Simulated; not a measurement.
# Li2SnZn, r2SCAN: a self-consistent calculation at fixed positions

Program: an electronic-structure code (development build), plane waves with its own PAW datasets. The cell is strained, with displaced atoms. It was generated, and needn't be a real material.

## Input

Lengths are in Å, energies in eV and positions fractional. Keys for the starting density, mixing and convergence are left out.

```yaml
crystal:
  lattice:
    - [-0.034135, 3.31158, 3.210183]
    - [3.196592, -0.072526, 3.248574]
    - [3.157531, 3.310909, -0.033464]
  atoms:
    - { symbol: Li, position: [0.259429, 0.236035, 0.228261] }
    - { symbol: Li, position: [0.757147, 0.757566, 0.730686] }
    - { symbol: Sn, position: [0.008943, 0.995864, 0.991438] }
    - { symbol: Zn, position: [0.498054, 0.46487, 0.525776] }
kpoints:
  mp_grid: { grid: [5, 5, 5], shift: [0.0, 0.5, 0.5] }
magnetization:
  spin_polarized: false
scf:
  occupations: { method: fermi_dirac }
  lower_state_search: "off"
hamiltonian:
  pseudopotentials: { kind: paw }
  xc: r2scan
basis:
  ecutwfc: 500
```

## Result

- Free energy: -9775.5812 eV per cell, -2443.8953 eV per atom (its zero depends on the PAW datasets)
- Energy extrapolated to zero smearing: -9775.5643 eV per cell
- Valence electrons: 32
- k-points at the start of the run: 63
- Spin: not polarised

Electrons near each atom are the smooth valence density's integral over a sphere (radii in Å: Li 1.40, Sn 1.40, Zn 1.40). The spheres may overlap, only waves up to 11 Å⁻¹ are summed, and the values aren't ionic charges.

| Atom | Electrons |
|---|---|
| Li 1 | 2.80 |
| Li 2 | 2.80 |
| Sn 3 | 12.27 |
| Zn 4 | 11.03 |

Long-wave Fourier components of the smooth valence density, as its integral over the cell times exp(-iG·r), in electrons:

| h k l | d, Å | Re | Im |
|---|---|---|---|
| 0 1 0 | 3.822 | 0.84 | -1.82 |
| 1 0 0 | 3.764 | 0.23 | -0.66 |
| 0 0 1 | 3.762 | 0.42 | 2.05 |
| 1 1 1 | 3.712 | -0.03 | -0.47 |
| 1 0 1 | 3.346 | 13.8 | -1.68 |
| 1 1 0 | 3.245 | 13.4 | 1.91 |
| 0 1 1 | 3.193 | 13.5 | 0.62 |
| 0 1 -1 | 2.356 | 16.2 | 2.18 |
| 1 -1 0 | 2.337 | 16.5 | -2.24 |
| 2 1 1 | 2.305 | 16.4 | 0.53 |
| 1 1 2 | 2.285 | 16.2 | 0.53 |
| 1 2 1 | 2.278 | 15.9 | 2.70 |
| 1 0 -1 | 2.275 | 16.1 | -0.01 |
| 1 -1 1 | 2.029 | -0.93 | 2.18 |

This state isn't known to be the ground state.
